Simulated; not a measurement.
# CdCrF6, PBE +U: a self-consistent calculation at fixed positions

Program: an electronic-structure code (development build), plane waves with its own PAW datasets. The cell is strained, with displaced atoms. It was generated, and needn't be a real material.

## Input

Lengths are in Å, energies in eV and positions fractional. Keys for the starting density, mixing and convergence are left out.

```yaml
crystal:
  lattice:
    - [2.448879, 4.361731, -0.058042]
    - [-2.493643, 4.387575, -0.031852]
    - [-0.008984, -2.963809, 4.705997]
  atoms:
    - { symbol: Cd, position: [0.471794, 0.490125, 0.512259] }
    - { symbol: Cr, position: [0.99644, 0.001373, 0.018081] }
    - { symbol: F, position: [0.221213, 0.715452, 0.814297] }
    - { symbol: F, position: [0.937443, 0.181652, 0.77239] }
    - { symbol: F, position: [0.653059, 0.868691, 0.751561] }
    - { symbol: F, position: [0.841212, 0.371444, 0.253981] }
    - { symbol: F, position: [0.144787, 0.736386, 0.257438] }
    - { symbol: F, position: [0.37414, 0.076417, 0.227197] }
kpoints:
  mp_grid: { grid: [5, 4, 4], shift: [0.5, 0.0, 0.0] }
magnetization:
  spin_polarized: true
scf:
  occupations: { method: cold, width: 0.0295 }
hamiltonian:
  pseudopotentials: { kind: paw }
  xc: pbe
  hubbard:
    projectors: atomic
    sites: [{ species: Cr, l: d, u: 2.31, j: 0.97 }]
    double_counting: amf
basis:
  ecutwfc: 420
```

## Result

- Free energy: -16482.7697 eV per cell, -2060.3462 eV per atom (its zero depends on the PAW datasets)
- Energy extrapolated to zero smearing: -16482.7697 eV per cell
- Valence electrons: 76
- k-points at the start of the run: 42
- Spin: collinear
- Total spin moment of the cell: about 2.0 μB

Electrons near each atom are the smooth valence density's integral over a sphere (radii in Å: Cd 1.40, Cr 1.40, F 0.96). The spheres may overlap, only waves up to 11 Å⁻¹ are summed, and the values aren't ionic charges. The spin moments are the program's own, from other spheres that don't overlap.

| Atom | Electrons | Spin moment, μB |
|---|---|---|
| Cd 1 | 19.03 | 0.00 |
| Cr 2 | 16.05 | 1.33 |
| F 3 | 6.88 | 0.03 |
| F 4 | 6.75 | 0.04 |
| F 5 | 6.74 | 0.03 |
| F 6 | 6.74 | 0.03 |
| F 7 | 6.79 | 0.03 |
| F 8 | 6.77 | 0.03 |

Eigenvalues of the Hubbard occupation matrices (spin up; spin down):

- Cr 2 3d: 0.41 0.45 0.52 0.97 0.97; 0.25 0.29 0.40 0.46 0.51

Long-wave Fourier components of the smooth valence density, as its integral over the cell times exp(-iG·r), in electrons:

| h k l | d, Å | Re | Im |
|---|---|---|---|
| 0 0 1 | 4.675 | -1.35 | -0.54 |
| 1 1 -1 | 4.200 | -0.13 | -7.01 |
| 0 1 0 | 4.130 | 1.15 | 2.73 |
| 1 0 0 | 4.075 | 1.30 | -5.23 |
| 1 0 -1 | 3.687 | 30.7 | 2.39 |
| 0 1 -1 | 3.681 | 31.1 | -0.60 |
| 1 1 0 | 3.678 | 28.7 | -0.85 |
| 1 1 -2 | 2.764 | 19.1 | 5.04 |
| 0 1 1 | 2.722 | 17.0 | 3.73 |
| 1 0 1 | 2.688 | 16.2 | -1.37 |
| 1 2 -1 | 2.523 | 6.67 | 1.37 |
| 2 1 -1 | 2.500 | 8.42 | 7.99 |
| 1 -1 0 | 2.471 | 5.74 | 3.14 |
| 1 0 -2 | 2.368 | -9.43 | -4.27 |

This state isn't known to be the ground state.
